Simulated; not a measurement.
# Nb3Ge6, a composed functional: a self-consistent calculation at fixed positions

Program: an electronic-structure code (development build), plane waves with its own PAW datasets. The cell matches entry 4124629 of the Crystallography Open Database, at 1.040 times its volume per atom.

## Input

Lengths are in Å, energies in eV and positions fractional. Keys for the starting density, mixing and convergence are left out.

```yaml
crystal:
  lattice:
    - [2.515371, 4.356748, 0.0]
    - [-2.515371, 4.356748, 0.0]
    - [0.0, 0.0, 6.869405]
  atoms:
    - { symbol: Nb, position: [0.5, 0.5, 0.5] }
    - { symbol: Nb, position: [0.5, 0.0, 0.83333] }
    - { symbol: Nb, position: [0.0, 0.5, 0.16667] }
    - { symbol: Ge, position: [0.16667, 0.16667, 0.5] }
    - { symbol: Ge, position: [0.83333, 0.33334, 0.83333] }
    - { symbol: Ge, position: [0.66666, 0.16667, 0.16667] }
    - { symbol: Ge, position: [0.83333, 0.83333, 0.5] }
    - { symbol: Ge, position: [0.16667, 0.66666, 0.83333] }
    - { symbol: Ge, position: [0.33334, 0.83333, 0.16667] }
kpoints:
  mp_grid: { grid: [3, 3, 2], shift: [0, 0, 0] }
magnetization:
  spin_polarized: false
scf:
  occupations: { method: fermi_dirac }
hamiltonian:
  pseudopotentials: { kind: paw }
  xc: { exchange: pbe, correlation: pbe, exx: { coeff: 0.192 } }
basis:
  ecutwfc: 420
```

## Result

The hybrid ran on the mesh above. Its free energy and density were then corrected to a 4×4×3 mesh, by adding the change that a PBE run showed between the two meshes.

- Free energy: -39437.8395 eV per cell, -4381.9822 eV per atom (its zero depends on the PAW datasets)
- Valence electrons: 123
- k-points at the start of the run: 6
- Spin: not polarised

Electrons near each atom are the smooth valence density's integral over a sphere (radii in Å: Nb 1.40, Ge 1.40). The spheres may overlap, only waves up to 11 Å⁻¹ are summed, and the values aren't ionic charges.

| Atom | Electrons |
|---|---|
| Nb 1 | 11.28 |
| Nb 2 | 11.28 |
| Nb 3 | 11.28 |
| Ge 4 | 13.04 |
| Ge 5 | 13.04 |
| Ge 6 | 13.04 |
| Ge 7 | 13.04 |
| Ge 8 | 13.04 |
| Ge 9 | 13.04 |

Long-wave Fourier components of the smooth valence density, as its integral over the cell times exp(-iG·r), in electrons:

| h k l | d, Å | Re | Im |
|---|---|---|---|
| 1 1 0 | 4.357 | 2.19 | 0.00 |
| 0 1 0 | 4.357 | 2.19 | 0.00 |
| 1 0 0 | 4.357 | 2.19 | 0.00 |
| 1 1 1 | 3.679 | 4.92 | 0.00 |
| 1 1 -1 | 3.679 | 4.92 | 0.00 |
| 0 1 1 | 3.679 | -2.46 | -4.26 |
| 0 1 -1 | 3.679 | -2.46 | 4.26 |
| 1 0 1 | 3.679 | -2.46 | 4.26 |
| 1 0 -1 | 3.679 | -2.46 | -4.26 |
| 1 1 2 | 2.697 | -6.31 | 0.00 |
| 1 1 -2 | 2.697 | -6.31 | 0.00 |
| 0 1 2 | 2.697 | 3.16 | -5.47 |
| 0 1 -2 | 2.697 | 3.16 | 5.47 |
| 1 0 2 | 2.697 | 3.16 | 5.47 |

This state isn't known to be the ground state.
